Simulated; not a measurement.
# Ce3Au3In3, PBE +U: a self-consistent calculation at fixed positions

Program: an electronic-structure code (development build), plane waves with its own PAW datasets. The cell is strained, with displaced atoms. It was generated, and needn't be a real material.

## Input

Lengths are in Å, energies in eV and positions fractional. Keys for the starting density, mixing and convergence are left out.

```yaml
crystal:
  lattice:
    - [3.870525, 6.690226, 0.000792]
    - [-3.859734, 6.683996, 0.002322]
    - [-0.000846, 0.000994, 4.267094]
  atoms:
    - { symbol: Ce, position: [0.562722, 0.445069, 0.54433] }
    - { symbol: Ce, position: [0.379238, 0.999284, 0.621529] }
    - { symbol: Ce, position: [0.95487, 0.575073, 0.510044] }
    - { symbol: Au, position: [0.972584, 0.999601, 0.549875] }
    - { symbol: Au, position: [0.3335, 0.310605, 0.056675] }
    - { symbol: Au, position: [0.636823, 0.664025, 0.048683] }
    - { symbol: In, position: [0.268907, 0.766278, 0.972817] }
    - { symbol: In, position: [0.719398, 0.022015, 0.939528] }
    - { symbol: In, position: [0.006946, 0.22762, 0.047955] }
kpoints:
  mp_grid: { grid: [3, 3, 4], shift: [0.5, 0.0, 0.0] }
magnetization:
  spin_polarized: true
scf:
  occupations: { method: fermi_dirac }
hamiltonian:
  pseudopotentials: { kind: paw }
  xc: pbe
  hubbard:
    projectors: all-electron-ortho-atomic
    sites: [{ species: Ce, l: f, u_eff: 5.46 }]
basis:
  ecutwfc: 420
```

## Result

- Free energy: -75969.6889 eV per cell, -8441.0765 eV per atom (its zero depends on the PAW datasets)
- Energy extrapolated to zero smearing: -75969.5933 eV per cell
- Valence electrons: 132
- k-points at the start of the run: 19
- Spin: collinear
- Total spin moment of the cell: about 3.4 μB

Electrons near each atom are the smooth valence density's integral over a sphere (radii in Å: Ce 1.40, Au 1.40, In 1.40). The spheres may overlap, only waves up to 11 Å⁻¹ are summed, and the values aren't ionic charges. The spin moments are the program's own, from other spheres that don't overlap.

| Atom | Electrons | Spin moment, μB |
|---|---|---|
| Ce 1 | 9.36 | 1.01 |
| Ce 2 | 9.46 | 0.99 |
| Ce 3 | 9.29 | 1.01 |
| Au 4 | 17.97 | 0.00 |
| Au 5 | 17.91 | 0.01 |
| Au 6 | 18.08 | 0.01 |
| In 7 | 11.72 | 0.00 |
| In 8 | 11.62 | 0.00 |
| In 9 | 11.58 | 0.00 |

Long-wave Fourier components of the smooth valence density, as its integral over the cell times exp(-iG·r), in electrons:

| h k l | d, Å | Re | Im |
|---|---|---|---|
| 1 0 0 | 6.697 | -1.68 | 0.19 |
| 0 1 0 | 6.688 | 8.08 | -1.54 |
| 1 1 0 | 6.687 | 5.76 | -7.63 |
| 0 0 1 | 4.267 | 22.5 | 4.73 |
| 1 -1 0 | 3.865 | 26.6 | 7.29 |
| 2 1 0 | 3.865 | 16.8 | 0.77 |
| 1 2 0 | 3.859 | 30.0 | 14.8 |
| 1 0 -1 | 3.599 | -17.5 | -6.80 |
| 1 0 1 | 3.599 | -20.3 | -3.76 |
| 0 1 1 | 3.598 | -11.9 | 10.9 |
| 1 1 1 | 3.598 | -16.0 | 3.18 |
| 1 1 -1 | 3.596 | -9.05 | -12.0 |
| 0 1 -1 | 3.596 | -3.56 | -15.6 |
| 2 0 0 | 3.349 | 4.90 | 5.37 |

This state isn't known to be the ground state. An open f shell has many self-consistent states, and a run often ends in a higher one.
